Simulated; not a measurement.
# Y2As2Ag2, a composed functional: a self-consistent calculation at fixed positions

Program: an electronic-structure code (development build), plane waves with its own PAW datasets. The cell is a known structure type with other elements put in, then strained and with its atoms displaced. It was generated, and needn't be a real material.

## Input

Lengths are in Å, energies in eV and positions fractional. Keys for the starting density, mixing and convergence are left out.

```yaml
crystal:
  lattice:
    - [2.2422, 3.968913, 0.064971]
    - [-2.233547, 3.963917, 0.106211]
    - [-0.074033, 0.17742, 7.815089]
  atoms:
    - { symbol: "Y", position: [0.019907, 0.954795, 0.9991] }
    - { symbol: "Y", position: [0.995872, 0.027529, 0.5142] }
    - { symbol: As, position: [0.305716, 0.345126, 0.28779] }
    - { symbol: As, position: [0.661836, 0.595212, 0.73964] }
    - { symbol: Ag, position: [0.273728, 0.406327, 0.749036] }
    - { symbol: Ag, position: [0.642082, 0.71487, 0.232385] }
kpoints:
  mp_grid: { grid: [5, 5, 3], shift: [0.0, 0.0, 0.5] }
magnetization:
  spin_polarized: false
scf:
  occupations: { method: methfessel_paxton, width: 0.0586 }
  lower_state_search: "off"
hamiltonian:
  pseudopotentials: { kind: paw }
  xc:
    exchange: { pbe: { weight: 1.0, kappa: 0.542, mu: 0.2785 } }
    correlation: pbesol
basis:
  ecutwfc: 420
```

## Result

- Free energy: -32799.9151 eV per cell, -5466.6525 eV per atom (its zero depends on the PAW datasets)
- Energy extrapolated to zero smearing: -32799.9148 eV per cell
- Valence electrons: 90
- k-points at the start of the run: 38
- Spin: not polarised

Electrons near each atom are the smooth valence density's integral over a sphere (radii in Å: Y 1.40, As 1.40, Ag 1.40). The spheres may overlap, only waves up to 11 Å⁻¹ are summed, and the values aren't ionic charges.

| Atom | Electrons |
|---|---|
| Y 1 | 8.79 |
| Y 2 | 8.83 |
| As 3 | 14.11 |
| As 4 | 14.30 |
| Ag 5 | 18.36 |
| Ag 6 | 18.20 |

Long-wave Fourier components of the smooth valence density, as its integral over the cell times exp(-iG·r), in electrons:

| h k l | d, Å | Re | Im |
|---|---|---|---|
| 0 0 1 | 7.808 | -2.31 | 1.38 |
| 1 1 0 | 3.963 | -9.49 | -0.36 |
| 0 0 2 | 3.904 | -37.7 | -0.75 |
| 1 0 0 | 3.902 | -8.22 | -4.80 |
| 0 1 0 | 3.892 | -18.7 | 3.89 |
| 1 1 1 | 3.599 | -3.06 | 8.47 |
| 0 1 1 | 3.538 | 7.96 | -4.95 |
| 1 0 1 | 3.498 | 5.30 | 7.31 |
| 1 0 -1 | 3.483 | -4.78 | -2.90 |
| 1 1 -1 | 3.473 | 4.17 | -9.87 |
| 0 1 -1 | 3.432 | -4.48 | 17.0 |
| 1 1 2 | 2.845 | 20.5 | -0.69 |
| 0 1 2 | 2.811 | 41.2 | -4.07 |
| 1 0 2 | 2.767 | 33.3 | 2.19 |

This state isn't known to be the ground state.
